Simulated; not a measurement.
# Cs2Ho2In8, PBE: a self-consistent calculation at fixed positions

Program: an electronic-structure code (development build), plane waves with its own PAW datasets. The cell is a known structure type with other elements put in, then strained and with its atoms displaced. It was generated, and needn't be a real material.

## Input

Lengths are in Å, energies in eV and positions fractional. Keys for the starting density, mixing and convergence are left out.

```yaml
crystal:
  lattice:
    - [4.169554, 0.149948, 0.072215]
    - [1.803132, -7.814348, -0.000933]
    - [-0.18934, -0.051705, -11.115376]
  atoms:
    - { symbol: Cs, position: [0.264558, 0.494335, 0.742429] }
    - { symbol: Cs, position: [0.733875, 0.507058, 0.255209] }
    - { symbol: Ho, position: [0.481557, 0.005359, 0.504821] }
    - { symbol: Ho, position: [0.486484, 0.989669, 0.998984] }
    - { symbol: In, position: [0.033895, 0.91625, 0.254487] }
    - { symbol: In, position: [0.931188, 0.083561, 0.752535] }
    - { symbol: In, position: [0.147582, 0.752126, 0.440522] }
    - { symbol: In, position: [0.843032, 0.242801, 0.959774] }
    - { symbol: In, position: [0.863785, 0.237778, 0.54341] }
    - { symbol: In, position: [0.120827, 0.742881, 0.045587] }
    - { symbol: In, position: [0.449551, 0.123546, 0.245605] }
    - { symbol: In, position: [0.581877, 0.875616, 0.749867] }
kpoints:
  mp_grid: { grid: [5, 3, 2], shift: [0.5, 0.5, 0.0] }
magnetization:
  spin_polarized: false
scf:
  occupations: { method: fermi_dirac }
  lower_state_search: "off"
hamiltonian:
  pseudopotentials: { kind: paw }
  xc: pbe
basis:
  ecutwfc: 420
```

## Result

- Free energy: -78752.8807 eV per cell, -6562.7401 eV per atom (its zero depends on the PAW datasets)
- Energy extrapolated to zero smearing: -78752.1676 eV per cell
- Valence electrons: 164
- k-points at the start of the run: 16
- Spin: not polarised

Electrons near each atom are the smooth valence density's integral over a sphere (radii in Å: Cs 1.40, Ho 1.40, In 1.40). The spheres may overlap, only waves up to 11 Å⁻¹ are summed, and the values aren't ionic charges.

| Atom | Electrons |
|---|---|
| Cs 1 | 6.72 |
| Cs 2 | 6.73 |
| Ho 3 | 19.17 |
| Ho 4 | 19.15 |
| In 5 | 11.83 |
| In 6 | 11.82 |
| In 7 | 11.65 |
| In 8 | 11.54 |
| In 9 | 11.61 |
| In 10 | 11.54 |
| In 11 | 11.63 |
| In 12 | 11.70 |

Long-wave Fourier components of the smooth valence density, as its integral over the cell times exp(-iG·r), in electrons:

| h k l | d, Å | Re | Im |
|---|---|---|---|
| 0 0 1 | 11.110 | -0.06 | -0.85 |
| 0 1 0 | 7.874 | 62.3 | 0.76 |
| 0 1 1 | 6.447 | 8.82 | 2.72 |
| 0 1 -1 | 6.402 | -9.50 | 0.49 |
| 0 0 2 | 5.555 | 16.1 | 0.41 |
| 0 1 2 | 4.555 | 11.2 | -1.27 |
| 0 1 -2 | 4.523 | 15.8 | -0.97 |
| 1 0 0 | 4.095 | -8.61 | 1.36 |
| 1 1 0 | 3.953 | -1.26 | 2.20 |
| 0 2 0 | 3.937 | 13.2 | -1.92 |
| 1 0 -1 | 3.887 | 12.2 | 3.57 |
| 1 0 1 | 3.799 | -12.2 | 0.67 |
| 1 1 -1 | 3.760 | -8.53 | 2.41 |
| 0 2 1 | 3.720 | -3.27 | 3.66 |

This state isn't known to be the ground state.
